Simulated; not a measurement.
# TlWO6Sr2, revPBE with spin-orbit coupling: a self-consistent calculation at fixed positions

Program: an electronic-structure code (development build), plane waves with its own PAW datasets. The cell is a known structure type with other elements put in, at an estimated volume. It was generated, and needn't be a real material.

## Input

Lengths are in Å, energies in eV and positions fractional. Keys for the starting density, mixing and convergence are left out.

```yaml
crystal:
  lattice:
    - [0.0, 4.129877, 4.129877]
    - [4.129877, 0.0, 4.129877]
    - [4.129877, 4.129877, 0.0]
  atoms:
    - { symbol: Tl, position: [0.5, 0.5, 0.5] }
    - { symbol: W, position: [0.0, 0.0, 0.0] }
    - { symbol: O, position: [0.725, 0.275, 0.275] }
    - { symbol: O, position: [0.275, 0.725, 0.275] }
    - { symbol: O, position: [0.275, 0.725, 0.725] }
    - { symbol: O, position: [0.725, 0.275, 0.725] }
    - { symbol: O, position: [0.275, 0.275, 0.725] }
    - { symbol: O, position: [0.725, 0.725, 0.275] }
    - { symbol: Sr, position: [0.25, 0.25, 0.25] }
    - { symbol: Sr, position: [0.75, 0.75, 0.75] }
kpoints:
  mp_grid: { grid: [4, 4, 4], shift: [0.0, 0.0, 0.0] }
magnetization:
  noncollinear: true
  spin_orbit: true
scf:
  occupations: { method: fermi_dirac }
hamiltonian:
  pseudopotentials: { kind: paw_fr }
  xc: revpbe
basis:
  ecutwfc: 420
```

## Result

- Free energy: -32413.1733 eV per cell, -3241.3173 eV per atom (its zero depends on the PAW datasets)
- Energy extrapolated to zero smearing: -32413.0451 eV per cell
- Valence electrons: 83
- k-points at the start of the run: 8
- Spin: spinor wavefunctions, with every site's spin moment under 0.01 μB

Electrons near each atom are the smooth valence density's integral over a sphere (radii in Å: Tl 1.40, W 1.40, O 0.95, Sr 1.40). The spheres may overlap, only waves up to 11 Å⁻¹ are summed, and the values aren't ionic charges.

| Atom | Electrons |
|---|---|
| Tl 1 | 13.56 |
| W 2 | 11.93 |
| O 3 | 5.74 |
| O 4 | 5.74 |
| O 5 | 5.74 |
| O 6 | 5.74 |
| O 7 | 5.74 |
| O 8 | 5.74 |
| Sr 9 | 7.96 |
| Sr 10 | 7.96 |

Long-wave Fourier components of the smooth valence density, as its integral over the cell times exp(-iG·r), in electrons:

| h k l | d, Å | Re | Im |
|---|---|---|---|
| 0 0 1 | 4.769 | -4.42 | 0.00 |
| 0 1 0 | 4.769 | -4.42 | 0.00 |
| 1 0 0 | 4.769 | -4.42 | 0.00 |
| 1 1 1 | 4.769 | -4.42 | 0.00 |
| 0 1 1 | 4.130 | 16.9 | 0.00 |
| 1 0 1 | 4.130 | 16.9 | 0.00 |
| 1 1 0 | 4.130 | 16.9 | 0.00 |
| 1 2 1 | 2.920 | 14.5 | 0.00 |
| 2 1 1 | 2.920 | 14.5 | 0.00 |
| 0 1 -1 | 2.920 | 14.5 | 0.00 |
| 1 0 -1 | 2.920 | 14.5 | 0.00 |
| 1 1 2 | 2.920 | 14.5 | 0.00 |
| 1 -1 0 | 2.920 | 14.5 | 0.00 |
| 1 1 -1 | 2.490 | 1.27 | 0.00 |

A later search on this cell and these settings reached a state 14 meV per atom lower, so the state above isn't the ground state.
